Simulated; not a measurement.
# Se4Sn4, r2SCAN: a self-consistent calculation at fixed positions

Program: an electronic-structure code (development build), plane waves with its own PAW datasets. The cell is strained, with displaced atoms. It was generated, and needn't be a real material.

## Input

Lengths are in Å, energies in eV and positions fractional. Keys for the starting density, mixing and convergence are left out.

```yaml
crystal:
  lattice:
    - [10.746037, 0.021678, 0.176061]
    - [0.007954, 4.219625, -0.010084]
    - [0.068759, -0.010734, 4.319142]
  atoms:
    - { symbol: Se, position: [0.360842, 0.240247, 0.010491] }
    - { symbol: Se, position: [0.144009, 0.757269, 0.509046] }
    - { symbol: Se, position: [0.85885, 0.245936, 0.504407] }
    - { symbol: Se, position: [0.651194, 0.742912, 0.974121] }
    - { symbol: Sn, position: [0.122134, 0.264951, 0.08743] }
    - { symbol: Sn, position: [0.377579, 0.74717, 0.572769] }
    - { symbol: Sn, position: [0.622528, 0.275913, 0.436018] }
    - { symbol: Sn, position: [0.872636, 0.739717, 0.899033] }
kpoints:
  mp_grid: { grid: [2, 4, 4], shift: [0.5, 0.0, 0.0] }
magnetization:
  spin_polarized: false
scf:
  occupations: { method: fermi_dirac }
  lower_state_search: "off"
hamiltonian:
  pseudopotentials: { kind: paw }
  xc: r2scan
basis:
  ecutwfc: 500
```

## Result

- Free energy: -46069.5881 eV per cell, -5758.6985 eV per atom (its zero depends on the PAW datasets)
- Energy extrapolated to zero smearing: -46069.5877 eV per cell
- Valence electrons: 120
- k-points at the start of the run: 16
- Spin: not polarised

Electrons near each atom are the smooth valence density's integral over a sphere (radii in Å: Se 1.40, Sn 1.40). The spheres may overlap, only waves up to 11 Å⁻¹ are summed, and the values aren't ionic charges.

| Atom | Electrons |
|---|---|
| Se 1 | 15.13 |
| Se 2 | 15.15 |
| Se 3 | 15.17 |
| Se 4 | 15.21 |
| Sn 5 | 12.14 |
| Sn 6 | 12.16 |
| Sn 7 | 12.12 |
| Sn 8 | 12.28 |

Long-wave Fourier components of the smooth valence density, as its integral over the cell times exp(-iG·r), in electrons:

| h k l | d, Å | Re | Im |
|---|---|---|---|
| 1 0 0 | 10.742 | 0.15 | 0.85 |
| 2 0 0 | 5.371 | -12.1 | 0.67 |
| 0 0 1 | 4.317 | -1.75 | 3.61 |
| 0 1 0 | 4.220 | -2.31 | 0.19 |
| 1 0 1 | 4.051 | -10.6 | 0.35 |
| 1 0 -1 | 3.962 | -2.46 | 0.30 |
| 1 1 0 | 3.933 | 0.07 | -1.78 |
| 1 -1 0 | 3.922 | 1.04 | -2.32 |
| 3 0 0 | 3.581 | -0.22 | -2.56 |
| 2 0 1 | 3.419 | -15.6 | -0.76 |
| 2 1 0 | 3.325 | 9.84 | -0.16 |
| 2 0 -1 | 3.313 | 13.0 | 1.25 |
| 2 -1 0 | 3.312 | -10.3 | 5.11 |
| 0 1 -1 | 3.025 | 18.2 | -0.78 |

This state isn't known to be the ground state.
